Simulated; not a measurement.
# RbCd4As3, RPBE: a self-consistent calculation at fixed positions

Program: an electronic-structure code (development build), plane waves with its own PAW datasets. The cell matches entry 4326073 of the Crystallography Open Database, at 0.998 times its volume per atom.

## Input

Lengths are in Å, energies in eV and positions fractional. Keys for the starting density, mixing and convergence are left out.

```yaml
crystal:
  lattice:
    - [4.472556, 0.0, 0.0]
    - [-2.236278, 3.87335, 0.0]
    - [-2.236278, 1.291117, 12.308053]
  atoms:
    - { symbol: Rb, position: [0.5, 0.5, 0.5] }
    - { symbol: Cd, position: [0.08647, 0.91353, 0.25941] }
    - { symbol: Cd, position: [0.91353, 0.08647, 0.74059] }
    - { symbol: Cd, position: [0.30242, 0.69758, 0.90726] }
    - { symbol: Cd, position: [0.69758, 0.30242, 0.09274] }
    - { symbol: As, position: [0.231, 0.769, 0.693] }
    - { symbol: As, position: [0.769, 0.231, 0.307] }
    - { symbol: As, position: [0.0, 0.0, 0.0] }
kpoints:
  mp_grid: { grid: [5, 5, 2], shift: [0.5, 0.5, 0.0] }
magnetization:
  spin_polarized: false
scf:
  occupations: { method: fermi_dirac, width: 0.1452 }
  lower_state_search: "off"
hamiltonian:
  pseudopotentials: { kind: paw }
  xc: rpbe
basis:
  ecutwfc: 420
```

## Result

- Free energy: -50912.7422 eV per cell, -6364.0928 eV per atom (its zero depends on the PAW datasets)
- Energy extrapolated to zero smearing: -50912.7273 eV per cell
- Valence electrons: 134
- k-points at the start of the run: 18
- Spin: not polarised

Electrons near each atom are the smooth valence density's integral over a sphere (radii in Å: Rb 1.40, Cd 1.40, As 1.40). The spheres may overlap, only waves up to 11 Å⁻¹ are summed, and the values aren't ionic charges.

| Atom | Electrons |
|---|---|
| Rb 1 | 7.48 |
| Cd 2 | 18.77 |
| Cd 3 | 18.77 |
| Cd 4 | 18.71 |
| Cd 5 | 18.71 |
| As 6 | 14.14 |
| As 7 | 14.14 |
| As 8 | 14.04 |

Long-wave Fourier components of the smooth valence density, as its integral over the cell times exp(-iG·r), in electrons:

| h k l | d, Å | Re | Im |
|---|---|---|---|
| 0 0 1 | 12.308 | 26.0 | 0.00 |
| 0 0 2 | 6.154 | -21.3 | 0.00 |
| 0 0 3 | 4.103 | 27.5 | 0.00 |
| 0 1 0 | 3.852 | 25.4 | 0.00 |
| 1 0 0 | 3.852 | 25.4 | 0.00 |
| 1 -1 -1 | 3.852 | 25.4 | 0.00 |
| 0 1 1 | 3.791 | -15.6 | 0.00 |
| 1 0 -1 | 3.791 | -15.6 | 0.00 |
| 1 -1 0 | 3.791 | -15.5 | 0.00 |
| 1 0 1 | 3.572 | 26.8 | 0.00 |
| 1 -1 -2 | 3.572 | 26.8 | 0.00 |
| 0 1 -1 | 3.572 | 26.8 | 0.00 |
| 1 0 -2 | 3.430 | -37.2 | 0.00 |
| 1 -1 1 | 3.430 | -37.2 | 0.00 |

This state isn't known to be the ground state.
